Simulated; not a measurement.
# Sn2Y2Pd2, PBE: a self-consistent calculation at fixed positions

Program: an electronic-structure code (development build), plane waves with its own PAW datasets. The cell is a known structure type with other elements put in, then strained and with its atoms displaced. It was generated, and needn't be a real material.

## Input

Lengths are in Å, energies in eV and positions fractional. Keys for the starting density, mixing and convergence are left out.

```yaml
crystal:
  lattice:
    - [2.303185, 4.067962, -0.093494]
    - [-2.370531, 4.106845, 0.020261]
    - [-0.180923, -0.067246, 7.572753]
  atoms:
    - { symbol: Sn, position: [0.719284, 0.650721, 0.456683] }
    - { symbol: Sn, position: [0.344221, 0.361286, 0.965373] }
    - { symbol: "Y", position: [0.005894, 0.978927, 0.264651] }
    - { symbol: "Y", position: [0.02775, 0.949581, 0.767062] }
    - { symbol: Pd, position: [0.666061, 0.670746, 0.052381] }
    - { symbol: Pd, position: [0.341673, 0.349098, 0.56042] }
kpoints:
  mp_grid: { grid: [5, 5, 3], shift: [0.5, 0.0, 0.5] }
magnetization:
  spin_polarized: false
scf:
  occupations: { method: gaussian, width: 0.069 }
  lower_state_search: "off"
hamiltonian:
  pseudopotentials: { kind: paw }
  xc: pbe
basis:
  ecutwfc: 420
```

## Result

- Free energy: -33695.9404 eV per cell, -5615.9901 eV per atom (its zero depends on the PAW datasets)
- Energy extrapolated to zero smearing: -33695.9347 eV per cell
- Valence electrons: 86
- k-points at the start of the run: 38
- Spin: not polarised

Electrons near each atom are the smooth valence density's integral over a sphere (radii in Å: Sn 1.40, Y 1.40, Pd 1.40). The spheres may overlap, only waves up to 11 Å⁻¹ are summed, and the values aren't ionic charges.

| Atom | Electrons |
|---|---|
| Sn 1 | 12.38 |
| Sn 2 | 12.39 |
| Y 3 | 8.80 |
| Y 4 | 8.83 |
| Pd 5 | 17.27 |
| Pd 6 | 17.27 |

Long-wave Fourier components of the smooth valence density, as its integral over the cell times exp(-iG·r), in electrons:

| h k l | d, Å | Re | Im |
|---|---|---|---|
| 0 0 1 | 7.565 | 0.60 | 0.11 |
| 1 1 0 | 4.087 | -8.41 | 5.15 |
| 0 1 0 | 4.085 | -14.0 | 4.56 |
| 1 0 0 | 4.024 | -8.61 | 0.42 |
| 0 0 2 | 3.783 | 24.9 | -5.92 |
| 0 1 1 | 3.645 | 10.9 | 5.81 |
| 1 0 -1 | 3.630 | -15.9 | 5.77 |
| 1 1 -1 | 3.623 | 14.1 | -8.30 |
| 1 1 1 | 3.568 | -10.5 | -5.10 |
| 0 1 -1 | 3.545 | -9.49 | 7.65 |
| 1 0 1 | 3.480 | 9.72 | 3.25 |
| 1 0 -2 | 2.829 | -21.8 | -4.37 |
| 0 1 2 | 2.822 | -27.8 | 4.16 |
| 1 1 -2 | 2.802 | -23.9 | -3.70 |

This state isn't known to be the ground state.
